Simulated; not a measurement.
# Cl6K2Te2, r2SCAN: a self-consistent calculation at fixed positions

Program: an electronic-structure code (development build), plane waves with its own PAW datasets. The cell is a known structure type with other elements put in, at an estimated volume. It was generated, and needn't be a real material.

## Input

Lengths are in Å, energies in eV and positions fractional. Keys for the starting density, mixing and convergence are left out.

```yaml
crystal:
  lattice:
    - [3.668143, 6.353405, 0.0]
    - [-3.668143, 6.353405, 0.0]
    - [0.0, 0.0, 6.113401]
  atoms:
    - { symbol: Cl, position: [0.159, 0.159, 0.25] }
    - { symbol: Cl, position: [0.841, 0.318, 0.75] }
    - { symbol: Cl, position: [0.682, 0.159, 0.25] }
    - { symbol: Cl, position: [0.841, 0.841, 0.75] }
    - { symbol: Cl, position: [0.159, 0.682, 0.25] }
    - { symbol: Cl, position: [0.318, 0.841, 0.75] }
    - { symbol: K, position: [0.3333, 0.3334, 0.75] }
    - { symbol: K, position: [0.6666, 0.6667, 0.25] }
    - { symbol: Te, position: [0.0, 0.0, 0.0] }
    - { symbol: Te, position: [0.0, 0.0, 0.5] }
kpoints:
  mp_grid: { grid: [3, 3, 3], shift: [0.0, 0.0, 0.0] }
magnetization:
  spin_polarized: false
scf:
  occupations: { method: fermi_dirac }
  lower_state_search: "off"
hamiltonian:
  pseudopotentials: { kind: paw }
  xc: r2scan
basis:
  ecutwfc: 500
```

## Result

- Free energy: -23577.8736 eV per cell, -2357.7874 eV per atom (its zero depends on the PAW datasets)
- Energy extrapolated to zero smearing: -23577.6701 eV per cell
- Valence electrons: 92
- k-points at the start of the run: 8
- Spin: not polarised

Electrons near each atom are the smooth valence density's integral over a sphere (radii in Å: Cl 1.28, K 1.40, Te 1.40). The spheres may overlap, only waves up to 11 Å⁻¹ are summed, and the values aren't ionic charges.

| Atom | Electrons |
|---|---|
| Cl 1 | 6.30 |
| Cl 2 | 6.30 |
| Cl 3 | 6.30 |
| Cl 4 | 6.30 |
| Cl 5 | 6.30 |
| Cl 6 | 6.30 |
| K 7 | 7.77 |
| K 8 | 7.77 |
| Te 9 | 14.23 |
| Te 10 | 14.23 |

Long-wave Fourier components of the smooth valence density, as its integral over the cell times exp(-iG·r), in electrons:

| h k l | d, Å | Re | Im |
|---|---|---|---|
| 1 0 0 | 6.353 | 28.1 | 0.00 |
| 0 1 0 | 6.353 | 28.1 | 0.00 |
| 1 1 0 | 6.353 | 28.1 | 0.00 |
| 1 0 1 | 4.405 | 3.22 | 0.00 |
| 1 0 -1 | 4.405 | -3.22 | 0.00 |
| 0 1 1 | 4.405 | 3.22 | 0.00 |
| 0 1 -1 | 4.405 | -3.22 | 0.00 |
| 1 1 1 | 4.405 | -3.22 | 0.00 |
| 1 1 -1 | 4.405 | 3.22 | 0.00 |
| 1 -1 0 | 3.668 | 24.8 | 0.01 |
| 2 1 0 | 3.668 | 24.8 | 0.00 |
| 1 2 0 | 3.668 | 24.8 | 0.00 |
| 2 0 0 | 3.177 | 3.12 | 0.00 |
| 0 2 0 | 3.177 | 3.12 | 0.00 |

This state isn't known to be the ground state.
